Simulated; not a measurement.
# Sn2Ge2Ag2, a composed functional: a self-consistent calculation at fixed positions

Program: an electronic-structure code (development build), plane waves with its own PAW datasets. The cell is a known structure type with other elements put in, then strained and with its atoms displaced. It was generated, and needn't be a real material.

## Input

Lengths are in Å, energies in eV and positions fractional. Keys for the starting density, mixing and convergence are left out.

```yaml
crystal:
  lattice:
    - [4.3505, -0.00527, -0.001838]
    - [-2.179814, 3.768499, 0.003307]
    - [-0.002867, 0.004304, 6.787278]
  atoms:
    - { symbol: Sn, position: [0.317123, 0.659792, 0.266428] }
    - { symbol: Sn, position: [0.654813, 0.318944, 0.779688] }
    - { symbol: Ge, position: [0.973623, 0.979365, 0.987794] }
    - { symbol: Ge, position: [0.03882, 0.038182, 0.48645] }
    - { symbol: Ag, position: [0.326725, 0.675343, 0.676816] }
    - { symbol: Ag, position: [0.669673, 0.337538, 0.184153] }
kpoints:
  mp_grid: { grid: [3, 3, 2], shift: [0, 0, 0] }
magnetization:
  spin_polarized: false
scf:
  occupations: { method: methfessel_paxton, width: 0.0311 }
hamiltonian:
  pseudopotentials: { kind: paw }
  xc:
    exchange: pbe
    correlation: pbe
    exx: { coeff: 0.107, omega: 0.262 }
basis:
  ecutwfc: 420
```

## Result

The hybrid ran on the mesh above. Its free energy and density were then corrected to a 5×5×3 mesh, by adding the change that a PBE run showed between the two meshes.

- Free energy: -35823.3115 eV per cell, -5970.5519 eV per atom (its zero depends on the PAW datasets)
- Valence electrons: 94
- k-points at the start of the run: 10
- Spin: not polarised

Electrons near each atom are the smooth valence density's integral over a sphere (radii in Å: Sn 1.40, Ge 1.40, Ag 1.40). The spheres may overlap, only waves up to 11 Å⁻¹ are summed, and the values aren't ionic charges.

| Atom | Electrons |
|---|---|
| Sn 1 | 12.51 |
| Sn 2 | 12.46 |
| Ge 3 | 12.81 |
| Ge 4 | 12.81 |
| Ag 5 | 18.40 |
| Ag 6 | 18.43 |

Long-wave Fourier components of the smooth valence density, as its integral over the cell times exp(-iG·r), in electrons:

| h k l | d, Å | Re | Im |
|---|---|---|---|
| 0 0 1 | 6.787 | 0.30 | -0.59 |
| 1 -1 0 | 3.771 | -4.21 | -0.68 |
| 0 1 0 | 3.766 | -2.12 | -1.22 |
| 1 0 0 | 3.763 | -1.92 | -1.81 |
| 0 0 2 | 3.394 | -14.4 | -12.5 |
| 1 -1 -1 | 3.298 | 6.29 | -10.7 |
| 0 1 1 | 3.295 | -6.45 | -6.47 |
| 1 -1 1 | 3.295 | -5.37 | -11.9 |
| 1 0 -1 | 3.291 | -6.23 | 17.3 |
| 0 1 -1 | 3.291 | 6.22 | -10.5 |
| 1 0 1 | 3.291 | 5.77 | 15.3 |
| 1 -1 -2 | 2.524 | 30.5 | -8.55 |
| 0 1 2 | 2.523 | 32.0 | 8.65 |
| 1 -1 2 | 2.521 | 32.5 | 10.9 |

This state isn't known to be the ground state.
